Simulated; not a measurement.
# Se2Ti, a composed functional: a self-consistent calculation at fixed positions

Program: an electronic-structure code (development build), plane waves with its own PAW datasets. The cell is a known structure type with other elements put in, then strained and with its atoms displaced. It was generated, and needn't be a real material.

## Input

Lengths are in Å, energies in eV and positions fractional. Keys for the starting density, mixing and convergence are left out.

```yaml
crystal:
  lattice:
    - [3.334495, 0.016866, 0.009788]
    - [-1.652642, 2.8363, 0.010811]
    - [0.008497, -1.862701, 6.216837]
  atoms:
    - { symbol: Se, position: [0.207071, 0.508622, 0.781045] }
    - { symbol: Se, position: [0.764738, 0.521543, 0.263754] }
    - { symbol: Ti, position: [0.998758, 0.003052, 0.002632], spin: 1.0 }
kpoints:
  mp_grid: { grid: [4, 4, 2], shift: [0, 0, 0] }
magnetization:
  spin_polarized: true
scf:
  occupations: { method: fermi_dirac, width: 0.0339 }
hamiltonian:
  pseudopotentials: { kind: paw }
  xc: { preset: r2scan0, exx: 0.247 }
basis:
  ecutwfc: 500
```

## Result

The hybrid ran on the mesh above. Its free energy and density were then corrected to a 6×7×3 mesh, by adding the change that an r2SCAN run showed between the two meshes.

- Free energy: -13460.9432 eV per cell, -4486.9811 eV per atom (its zero depends on the PAW datasets)
- Valence electrons: 44
- k-points at the start of the run: 20
- Spin: collinear, with every site's spin moment under 0.01 μB

Electrons near each atom are the smooth valence density's integral over a sphere (radii in Å: Se 1.40, Ti 1.40). The spheres may overlap, only waves up to 11 Å⁻¹ are summed, and the values aren't ionic charges.

| Atom | Electrons |
|---|---|
| Se 1 | 15.43 |
| Se 2 | 15.18 |
| Ti 3 | 11.39 |

Long-wave Fourier components of the smooth valence density, as its integral over the cell times exp(-iG·r), in electrons:

| h k l | d, Å | Re | Im |
|---|---|---|---|
| 0 0 1 | 6.227 | 11.9 | -0.42 |
| 0 0 2 | 3.114 | -13.9 | 5.92 |
| 1 0 0 | 2.860 | 10.8 | 0.36 |
| 1 -1 0 | 2.831 | 3.98 | -0.35 |
| 0 1 -1 | 2.808 | 4.85 | -0.09 |
| 1 0 -1 | 2.752 | -12.8 | -4.42 |
| 1 -1 1 | 2.738 | -13.8 | -0.81 |
| 0 1 0 | 2.729 | -13.7 | 1.81 |
| 1 0 1 | 2.469 | 24.8 | -1.03 |
| 1 -1 -1 | 2.442 | 23.3 | 6.14 |
| 0 1 -2 | 2.418 | 23.9 | 3.51 |
| 0 1 1 | 2.275 | 5.22 | -0.14 |
| 1 0 -2 | 2.274 | 0.75 | -1.62 |
| 1 -1 2 | 2.272 | 6.01 | -0.11 |

This state isn't known to be the ground state.
